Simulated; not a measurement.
# Ca4Au4Ce2, r2SCAN: a self-consistent calculation at fixed positions

Program: an electronic-structure code (development build), plane waves with its own PAW datasets. The cell is a known structure type with other elements put in, at an estimated volume. It was generated, and needn't be a real material.

## Input

Lengths are in Å, energies in eV and positions fractional. Keys for the starting density, mixing and convergence are left out.

```yaml
crystal:
  lattice:
    - [7.961887, 0.0, 0.0]
    - [0.0, 7.961887, 0.0]
    - [0.0, 0.0, 3.789177]
  atoms:
    - { symbol: Ca, position: [0.1733, 0.6733, 0.5] }
    - { symbol: Ca, position: [0.3267, 0.1733, 0.5] }
    - { symbol: Ca, position: [0.8267, 0.3267, 0.5] }
    - { symbol: Ca, position: [0.6733, 0.8267, 0.5] }
    - { symbol: Au, position: [0.62284, 0.12284, 0.0] }
    - { symbol: Au, position: [0.87716, 0.62284, 0.0] }
    - { symbol: Au, position: [0.37716, 0.87716, 0.0] }
    - { symbol: Au, position: [0.12284, 0.37716, 0.0] }
    - { symbol: Ce, position: [0.0, 0.0, 0.0] }
    - { symbol: Ce, position: [0.5, 0.5, 0.0] }
kpoints:
  mp_grid: { grid: [3, 3, 5], shift: [0.5, 0.5, 0.0] }
magnetization:
  spin_polarized: false
scf:
  occupations: { method: fermi_dirac }
  lower_state_search: standard
hamiltonian:
  pseudopotentials: { kind: paw }
  xc: r2scan
basis:
  ecutwfc: 500
```

## Result

- Free energy: -73125.0583 eV per cell, -7312.5058 eV per atom (its zero depends on the PAW datasets)
- Energy extrapolated to zero smearing: -73124.7519 eV per cell
- Valence electrons: 140
- k-points at the start of the run: 9
- Spin: not polarised

Electrons near each atom are the smooth valence density's integral over a sphere (radii in Å: Ca 1.40, Au 1.40, Ce 1.40). The spheres may overlap, only waves up to 11 Å⁻¹ are summed, and the values aren't ionic charges.

| Atom | Electrons |
|---|---|
| Ca 1 | 8.54 |
| Ca 2 | 8.54 |
| Ca 3 | 8.54 |
| Ca 4 | 8.54 |
| Au 5 | 17.98 |
| Au 6 | 17.98 |
| Au 7 | 17.98 |
| Au 8 | 17.98 |
| Ce 9 | 9.37 |
| Ce 10 | 9.37 |

Long-wave Fourier components of the smooth valence density, as its integral over the cell times exp(-iG·r), in electrons:

| h k l | d, Å | Re | Im |
|---|---|---|---|
| 1 1 0 | 5.630 | -23.1 | 0.00 |
| 1 -1 0 | 5.630 | -23.1 | 0.00 |
| 0 2 0 | 3.981 | -0.87 | 0.00 |
| 2 0 0 | 3.981 | -0.87 | 0.00 |
| 0 0 1 | 3.789 | 41.7 | 0.00 |
| 1 2 0 | 3.561 | 18.9 | 0.00 |
| 1 -2 0 | 3.561 | -18.9 | 0.00 |
| 2 1 0 | 3.561 | -18.9 | 0.00 |
| 2 -1 0 | 3.561 | 18.9 | 0.00 |
| 1 1 1 | 3.143 | -10.4 | 0.00 |
| 1 1 -1 | 3.143 | -10.4 | 0.00 |
| 1 -1 1 | 3.143 | -10.4 | 0.00 |
| 1 -1 -1 | 3.143 | -10.4 | 0.00 |
| 2 2 0 | 2.815 | 15.1 | 0.00 |

This state isn't known to be the ground state.
